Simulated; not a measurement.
# Yb4Cd2Sb4, r2SCAN: a self-consistent calculation at fixed positions

Program: an electronic-structure code (development build), plane waves with its own PAW datasets. The cell is a slab in vacuum. It was generated, and needn't be a real material.

## Input

Lengths are in Å, energies in eV and positions fractional. Keys for the starting density, mixing and convergence are left out.

```yaml
crystal:
  lattice:
    - [7.188956, 0.0, 0.0]
    - [0.359114, -9.024535, 0.0]
    - [0.0, 0.0, 14.597061]
  atoms:
    - { symbol: Yb, position: [0.471141, 0.478598, 0.214504] }
    - { symbol: Yb, position: [0.967041, 0.629995, 0.026274] }
    - { symbol: Yb, position: [0.808161, 0.175432, 0.278093] }
    - { symbol: Yb, position: [0.247564, 0.078353, 0.286792] }
    - { symbol: Cd, position: [0.596244, 0.856038, 0.154762] }
    - { symbol: Cd, position: [0.102689, 0.238707, 0.085945] }
    - { symbol: Sb, position: [0.028698, 0.933736, 0.139281] }
    - { symbol: Sb, position: [0.496665, 0.165303, 0.101866] }
    - { symbol: Sb, position: [0.987323, 0.456467, 0.229397] }
    - { symbol: Sb, position: [0.517939, 0.643647, 0.022203] }
kpoints:
  mp_grid: { grid: [3, 2, 1], shift: [0.0, 0.5, 0.0] }
magnetization:
  spin_polarized: false
scf:
  occupations: { method: gaussian, width: 0.0691 }
  lower_state_search: standard
hamiltonian:
  pseudopotentials: { kind: paw }
  xc: r2scan
basis:
  ecutwfc: 500
```

## Result

- Free energy: -97755.7470 eV per cell, -9775.5747 eV per atom (its zero depends on the PAW datasets)
- Energy extrapolated to zero smearing: -97755.7409 eV per cell
- Valence electrons: 196
- k-points at the start of the run: 3
- Spin: not polarised

Electrons near each atom are the smooth valence density's integral over a sphere (radii in Å: Yb 1.40, Cd 1.40, Sb 1.40). The spheres may overlap, only waves up to 11 Å⁻¹ are summed, and the values aren't ionic charges.

| Atom | Electrons |
|---|---|
| Yb 1 | 21.92 |
| Yb 2 | 21.90 |
| Yb 3 | 22.02 |
| Yb 4 | 22.01 |
| Cd 5 | 18.66 |
| Cd 6 | 18.66 |
| Sb 7 | 13.11 |
| Sb 8 | 13.05 |
| Sb 9 | 13.10 |
| Sb 10 | 13.07 |

Long-wave Fourier components of the smooth valence density, as its integral over the cell times exp(-iG·r), in electrons:

| h k l | d, Å | Re | Im |
|---|---|---|---|
| 0 0 1 | 14.597 | 84.4 | -135 |
| 0 1 0 | 9.024 | 3.02 | -20.6 |
| 0 1 1 | 7.676 | -47.2 | 3.16 |
| 0 1 -1 | 7.676 | 17.6 | 32.3 |
| 0 0 2 | 7.298 | -36.3 | -66.7 |
| 1 0 0 | 7.183 | 7.38 | -1.53 |
| 1 0 1 | 6.445 | 2.67 | 1.70 |
| 1 0 -1 | 6.445 | 6.70 | 0.83 |
| 1 1 0 | 5.732 | -11.9 | -19.5 |
| 0 1 2 | 5.675 | -11.3 | 40.8 |
| 0 1 -2 | 5.675 | -28.3 | 37.6 |
| 1 -1 0 | 5.514 | 17.4 | 4.40 |
| 1 1 1 | 5.336 | -39.7 | -2.73 |
| 1 1 -1 | 5.336 | -6.99 | 4.11 |

This state isn't known to be the ground state.
